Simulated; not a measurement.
# TeNi3O6, r2SCAN +U: a self-consistent calculation at fixed positions

Program: an electronic-structure code (development build), plane waves with its own PAW datasets. The cell is a slab in vacuum. It was generated, and needn't be a real material.

## Input

Lengths are in Å, energies in eV and positions fractional. Keys for the starting density, mixing and convergence are left out.

```yaml
crystal:
  lattice:
    - [5.600706, 0.0, 0.0]
    - [2.22, -4.437603, 0.0]
    - [0.0, 0.0, 16.752044]
  atoms:
    - { symbol: Te, position: [0.24485, 0.637432, 0.154025] }
    - { symbol: Ni, position: [0.915866, 0.304519, 0.040949], spin: 2.0 }
    - { symbol: Ni, position: [0.835789, 0.384425, 0.197805], spin: 2.0 }
    - { symbol: O, position: [0.000373, 0.954546, 0.23107] }
    - { symbol: O, position: [0.146054, 0.888737, 0.061671] }
    - { symbol: O, position: [0.076934, 0.439669, 0.128655] }
    - { symbol: Ni, position: [0.470966, 0.016048, 0.092799], spin: 2.0 }
    - { symbol: O, position: [0.742382, 0.732693, 0.00793] }
    - { symbol: O, position: [0.538653, 0.808884, 0.183637] }
    - { symbol: O, position: [0.626409, 0.300787, 0.108063] }
kpoints:
  mp_grid: { grid: [4, 4, 1], shift: [0.0, 0.5, 0.0] }
magnetization:
  spin_polarized: true
scf:
  occupations: { method: fermi_dirac, width: 0.0226 }
  lower_state_search: full
hamiltonian:
  pseudopotentials: { kind: paw }
  xc: r2scan
  hubbard:
    projectors: all-electron-ortho-atomic
    sites: [{ species: Ni, l: d, u_eff: 5.15 }]
basis:
  ecutwfc: 500
```

## Result

- Free energy: -27927.4857 eV per cell, -2792.7486 eV per atom (its zero depends on the PAW datasets)
- Energy extrapolated to zero smearing: -27927.4857 eV per cell
- Valence electrons: 106
- k-points at the start of the run: 8
- Spin: collinear
- Total spin moment of the cell: about 2.0 μB

Electrons near each atom are the smooth valence density's integral over a sphere (radii in Å: Te 1.40, Ni 1.38, O 0.95). The spheres may overlap, only waves up to 11 Å⁻¹ are summed, and the values aren't ionic charges. The spin moments are the program's own, from other spheres that don't overlap.

| Atom | Electrons | Spin moment, μB |
|---|---|---|
| Te 1 | 15.10 | -0.04 |
| Ni 2 | 17.62 | 1.65 |
| Ni 3 | 17.55 | -1.67 |
| O 4 | 5.62 | -0.18 |
| O 5 | 5.77 | 0.07 |
| O 6 | 6.04 | -0.04 |
| Ni 7 | 17.77 | 1.60 |
| O 8 | 5.40 | 0.85 |
| O 9 | 5.70 | -0.18 |
| O 10 | 5.73 | -0.08 |

Long-wave Fourier components of the smooth valence density, as its integral over the cell times exp(-iG·r), in electrons:

| h k l | d, Å | Re | Im |
|---|---|---|---|
| 0 0 1 | 16.752 | 69.8 | -65.9 |
| 0 0 2 | 8.376 | 4.11 | -70.0 |
| 0 0 3 | 5.584 | -23.8 | -28.9 |
| 1 0 0 | 5.009 | 10.7 | 10.0 |
| 1 0 1 | 4.799 | 8.10 | 0.23 |
| 1 0 -1 | 4.799 | 1.11 | 11.7 |
| 1 1 0 | 4.455 | 0.76 | -25.4 |
| 0 1 0 | 4.438 | -4.73 | -8.71 |
| 1 1 1 | 4.306 | -18.4 | -22.5 |
| 1 1 -1 | 4.306 | 8.26 | -11.8 |
| 1 0 2 | 4.299 | -3.19 | 3.30 |
| 1 0 -2 | 4.299 | 0.38 | 0.18 |
| 0 1 1 | 4.290 | -4.05 | -2.01 |
| 0 1 -1 | 4.290 | 3.35 | -13.9 |

This state isn't known to be the ground state.
